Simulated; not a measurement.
# Cs2N2O6, r2SCAN50: a self-consistent calculation at fixed positions

Program: an electronic-structure code (development build), plane waves with its own PAW datasets. The cell matches entry 2106533 of the Crystallography Open Database, at 0.977 times its volume per atom.

## Input

Lengths are in Å, energies in eV and positions fractional. Keys for the starting density, mixing and convergence are left out.

```yaml
crystal:
  lattice:
    - [5.791652, 0.0, 0.0]
    - [0.0, 5.103044, 0.0]
    - [0.0, 0.0, 4.939326]
  atoms:
    - { symbol: Cs, position: [0.0, 0.5, 0.59] }
    - { symbol: Cs, position: [0.5, 0.0, 0.41] }
    - { symbol: "N", position: [0.0, 0.0, 0.0] }
    - { symbol: "N", position: [0.5, 0.5, 0.0] }
    - { symbol: O, position: [0.18, 0.0, 0.88] }
    - { symbol: O, position: [0.82, 0.0, 0.88] }
    - { symbol: O, position: [0.68, 0.5, 0.12] }
    - { symbol: O, position: [0.32, 0.5, 0.12] }
    - { symbol: O, position: [0.0, 0.0, 0.24] }
    - { symbol: O, position: [0.5, 0.5, 0.76] }
kpoints:
  mp_grid: { grid: [2, 2, 2], shift: [0, 0, 0] }
magnetization:
  spin_polarized: false
scf:
  occupations: { method: fermi_dirac, width: 0.0363 }
hamiltonian:
  pseudopotentials: { kind: paw }
  xc: r2scan50
basis:
  ecutwfc: 500
```

## Result

The hybrid ran on the mesh above. Its free energy and density were then corrected to a 3×4×4 mesh, by adding the change that an r2SCAN run showed between the two meshes.

- Free energy: -15541.7953 eV per cell, -1554.1795 eV per atom (its zero depends on the PAW datasets)
- Valence electrons: 64
- k-points at the start of the run: 8
- Spin: not polarised

Electrons near each atom are the smooth valence density's integral over a sphere (radii in Å: Cs 1.40, N 1.02, O 0.95). The spheres may overlap, only waves up to 11 Å⁻¹ are summed, and the values aren't ionic charges.

| Atom | Electrons |
|---|---|
| Cs 1 | 6.72 |
| Cs 2 | 6.72 |
| N 3 | 7.42 |
| N 4 | 7.42 |
| O 5 | 6.19 |
| O 6 | 6.19 |
| O 7 | 6.19 |
| O 8 | 6.19 |
| O 9 | 6.23 |
| O 10 | 6.23 |

Long-wave Fourier components of the smooth valence density, as its integral over the cell times exp(-iG·r), in electrons:

| h k l | d, Å | Re | Im |
|---|---|---|---|
| 0 0 1 | 4.939 | 14.5 | 0.00 |
| 1 1 0 | 3.829 | 16.7 | 0.00 |
| 1 -1 0 | 3.829 | 16.7 | 0.00 |
| 1 0 1 | 3.758 | 0.00 | 0.52 |
| 1 0 -1 | 3.758 | 0.00 | -0.52 |
| 0 1 1 | 3.549 | 0.00 | -0.69 |
| 0 1 -1 | 3.549 | 0.00 | 0.69 |
| 1 1 1 | 3.026 | 16.9 | 0.00 |
| 1 1 -1 | 3.026 | 16.9 | 0.00 |
| 1 -1 1 | 3.026 | 16.9 | 0.00 |
| 1 -1 -1 | 3.026 | 16.9 | 0.00 |
| 2 0 0 | 2.896 | 8.29 | 0.00 |
| 0 2 0 | 2.551 | 32.9 | 0.00 |
| 2 0 1 | 2.498 | -5.36 | 0.00 |

This state isn't known to be the ground state.
